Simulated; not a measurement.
# Bi2Ag2K4, r2SCAN: a self-consistent calculation at fixed positions

Program: an electronic-structure code (development build), plane waves with its own PAW datasets. The cell is a slab in vacuum. It was generated, and needn't be a real material.

## Input

Lengths are in Å, energies in eV and positions fractional. Keys for the starting density, mixing and convergence are left out.

```yaml
crystal:
  lattice:
    - [6.748949, 0.0, 0.0]
    - [1.579924, 6.558811, 0.0]
    - [0.0, 0.0, 21.95070885]
  atoms:
    - { symbol: Bi, position: [0.226024, 0.775512, 0.39380644] }
    - { symbol: Bi, position: [0.793415, 0.229534, 0.5424749] }
    - { symbol: Ag, position: [0.495197, 0.506056, 0.47042538] }
    - { symbol: Ag, position: [0.511472, 0.505691, 0.61276877] }
    - { symbol: K, position: [0.675654, 0.976968, 0.38723123] }
    - { symbol: K, position: [0.328118, 0.01808, 0.53836865] }
    - { symbol: K, position: [0.966657, 0.670096, 0.55001749] }
    - { symbol: K, position: [0.027312, 0.323347, 0.4005221] }
kpoints:
  mp_grid: { grid: [3, 3, 1], shift: [0.0, 0.0, 0.0] }
magnetization:
  spin_polarized: false
scf:
  occupations: { method: gaussian, width: 0.0133 }
  lower_state_search: "off"
hamiltonian:
  pseudopotentials: { kind: paw }
  xc: r2scan
efield:
  axis: 3
  dipole_correction: true
  amplitude: -0.016
basis:
  ecutwfc: 500
```

## Result

- Free energy: -46200.6374 eV per cell, -5775.0797 eV per atom (its zero depends on the PAW datasets)
- Energy extrapolated to zero smearing: -46200.6374 eV per cell
- Valence electrons: 104
- k-points at the start of the run: 5
- Spin: not polarised

Electrons near each atom are the smooth valence density's integral over a sphere (radii in Å: Bi 1.40, Ag 1.40, K 1.40). The spheres may overlap, only waves up to 11 Å⁻¹ are summed, and the values aren't ionic charges.

| Atom | Electrons |
|---|---|
| Bi 1 | 12.88 |
| Bi 2 | 12.90 |
| Ag 3 | 17.99 |
| Ag 4 | 17.94 |
| K 5 | 7.81 |
| K 6 | 7.82 |
| K 7 | 7.82 |
| K 8 | 7.82 |

Long-wave Fourier components of the smooth valence density, as its integral over the cell times exp(-iG·r), in electrons:

| h k l | d, Å | Re | Im |
|---|---|---|---|
| 0 0 1 | 21.951 | -89.7 | -2.57 |
| 0 0 2 | 10.975 | 53.9 | 2.70 |
| 0 0 3 | 7.317 | -13.6 | 0.28 |
| 1 0 0 | 6.561 | -21.2 | 0.61 |
| 0 1 0 | 6.559 | -22.8 | 1.45 |
| 1 0 1 | 6.286 | 10.4 | -10.4 |
| 1 0 -1 | 6.286 | 25.7 | 7.52 |
| 0 1 1 | 6.284 | 26.2 | -10.7 |
| 0 1 -1 | 6.284 | 13.8 | 11.4 |
| 1 0 2 | 5.632 | 1.97 | 14.9 |
| 1 0 -2 | 5.632 | -22.8 | -8.18 |
| 0 1 2 | 5.630 | -22.3 | 9.77 |
| 0 1 -2 | 5.630 | -3.09 | -18.8 |
| 0 0 4 | 5.488 | -14.8 | -5.01 |

This state isn't known to be the ground state.
